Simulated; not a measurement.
# GeBaP2O8, a composed functional: a self-consistent calculation at fixed positions

Program: an electronic-structure code (development build), plane waves with its own PAW datasets. The cell is strained, with displaced atoms. It was generated, and needn't be a real material.

## Input

Lengths are in Å, energies in eV and positions fractional. Keys for the starting density, mixing and convergence are left out.

```yaml
crystal:
  lattice:
    - [3.90366, 2.531258, 0.055599]
    - [3.822661, -2.404117, 0.037483]
    - [0.556271, -0.0168, -7.433898]
  atoms:
    - { symbol: Ge, position: [0.956608, 0.008923, 0.996793] }
    - { symbol: Ba, position: [0.010507, 0.961386, 0.514903] }
    - { symbol: P, position: [0.376166, 0.380045, 0.789833] }
    - { symbol: P, position: [0.648677, 0.606102, 0.169817] }
    - { symbol: O, position: [0.199497, 0.247721, 0.925784] }
    - { symbol: O, position: [0.793737, 0.774828, 0.053627] }
    - { symbol: O, position: [0.298963, 0.322902, 0.608903] }
    - { symbol: O, position: [0.693953, 0.68487, 0.358958] }
    - { symbol: O, position: [0.751745, 0.22743, 0.822681] }
    - { symbol: O, position: [0.746929, 0.255671, 0.179819] }
    - { symbol: O, position: [0.285099, 0.790845, 0.188882] }
    - { symbol: O, position: [0.261016, 0.722761, 0.794564] }
kpoints:
  mp_grid: { grid: [4, 5, 3], shift: [0.5, 0.0, 0.5] }
magnetization:
  spin_polarized: false
scf:
  occupations: { method: fermi_dirac }
  lower_state_search: "off"
hamiltonian:
  pseudopotentials: { kind: paw }
  xc: { exchange: { b88: 0.21, rpbe: 0.79 }, correlation: pbesol }
basis:
  ecutwfc: 420
```

## Result

- Free energy: -16367.8719 eV per cell, -1363.9893 eV per atom (its zero depends on the PAW datasets)
- Energy extrapolated to zero smearing: -16367.8719 eV per cell
- Valence electrons: 82
- k-points at the start of the run: 30
- Spin: not polarised

Electrons near each atom are the smooth valence density's integral over a sphere (radii in Å: Ge 1.40, Ba 1.40, P 1.39, O 0.95). The spheres may overlap, only waves up to 11 Å⁻¹ are summed, and the values aren't ionic charges.

| Atom | Electrons |
|---|---|
| Ge 1 | 15.88 |
| Ba 2 | 7.45 |
| P 3 | 10.67 |
| P 4 | 10.93 |
| O 5 | 6.01 |
| O 6 | 6.31 |
| O 7 | 5.98 |
| O 8 | 5.95 |
| O 9 | 6.07 |
| O 10 | 6.11 |
| O 11 | 5.94 |
| O 12 | 6.13 |

Long-wave Fourier components of the smooth valence density, as the integral over the cell of the density times exp(-iG·r), in electrons:

| h k l | d, Å | Re | Im |
|---|---|---|---|
| 0 0 1 | 7.440 | 18.7 | 1.33 |
| 1 0 0 | 4.219 | 10.8 | 2.82 |
| 0 1 0 | 4.094 | 9.67 | 0.41 |
| 1 1 0 | 3.854 | 18.1 | 2.41 |
| 0 0 2 | 3.720 | 4.79 | -1.02 |
| 1 0 1 | 3.716 | 22.7 | 7.46 |
| 0 1 1 | 3.647 | 21.5 | -2.51 |
| 1 0 -1 | 3.626 | -4.99 | 3.81 |
| 0 1 -1 | 3.529 | -3.38 | -1.10 |
| 1 1 1 | 3.514 | -1.13 | 1.78 |
| 1 1 -1 | 3.338 | 19.5 | -0.67 |
| 1 0 2 | 2.831 | 14.0 | 3.82 |
| 0 1 2 | 2.808 | 13.8 | -2.14 |
| 1 1 2 | 2.765 | -1.09 | 3.22 |

This state isn't known to be the ground state.
